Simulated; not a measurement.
# Y2C2I2F, PBE: a self-consistent calculation at fixed positions

Program: an electronic-structure code (development build), plane waves with its own PAW datasets. The cell is a crystal's, with a point defect. It was generated, and needn't be a real material.

## Input

Lengths are in Å, energies in eV and positions fractional. Keys for the starting density, mixing and convergence are left out.

```yaml
crystal:
  lattice:
    - [-0.014544, 4.003563, -0.072745]
    - [3.810017, -2.015276, 0.084971]
    - [0.432972, 0.193618, -10.97559]
  atoms:
    - { symbol: "Y", position: [0.126555, 0.297345, 0.862409] }
    - { symbol: "Y", position: [0.861414, 0.725005, 0.138038] }
    - { symbol: C, position: [0.408833, 0.797465, 0.9617] }
    - { symbol: C, position: [0.586533, 0.148662, 0.02703] }
    - { symbol: I, position: [0.139317, 0.314855, 0.333026] }
    - { symbol: I, position: [0.813876, 0.625012, 0.683633] }
    - { symbol: F, position: [0.51074, 0.011812, 0.485058] }
kpoints:
  mp_grid: { grid: [5, 5, 2], shift: [0.0, 0.5, 0.5] }
magnetization:
  spin_polarized: false
scf:
  occupations: { method: fermi_dirac }
  lower_state_search: "off"
hamiltonian:
  pseudopotentials: { kind: paw }
  xc: pbe
basis:
  ecutwfc: 420
```

## Result

- Free energy: -24035.5206 eV per cell, -3433.6458 eV per atom (its zero depends on the PAW datasets)
- Energy extrapolated to zero smearing: -24035.4727 eV per cell
- Valence electrons: 71
- k-points at the start of the run: 25
- Spin: not polarised

Electrons near each atom are the smooth valence density's integral over a sphere (radii in Å: Y 1.40, C 1.06, I 1.40, F 0.96). The spheres may overlap, only waves up to 11 Å⁻¹ are summed, and the values aren't ionic charges.

| Atom | Electrons |
|---|---|
| Y 1 | 8.89 |
| Y 2 | 8.71 |
| C 3 | 3.79 |
| C 4 | 3.73 |
| I 5 | 14.98 |
| I 6 | 15.08 |
| F 7 | 6.57 |

Long-wave Fourier components of the smooth valence density, as its integral over the cell times exp(-iG·r), in electrons:

| h k l | d, Å | Re | Im |
|---|---|---|---|
| 0 0 1 | 10.975 | -0.92 | 0.37 |
| 0 0 2 | 5.487 | -6.58 | 3.48 |
| 0 1 0 | 3.802 | -7.74 | -2.38 |
| 0 0 3 | 3.658 | 10.7 | -4.70 |
| 0 1 1 | 3.622 | -8.70 | -2.03 |
| 0 1 -1 | 3.563 | 8.58 | 7.65 |
| 1 -1 0 | 3.553 | 5.83 | 1.06 |
| 1 0 0 | 3.529 | 9.43 | 2.38 |
| 1 0 1 | 3.404 | -8.14 | -1.71 |
| 1 -1 1 | 3.400 | 11.7 | -0.40 |
| 1 -1 -1 | 3.362 | -8.36 | 1.31 |
| 1 0 -1 | 3.317 | 10.8 | 1.37 |
| 0 1 2 | 3.165 | 37.6 | 1.63 |
| 0 1 -2 | 3.086 | -7.27 | -2.31 |

This state isn't known to be the ground state.
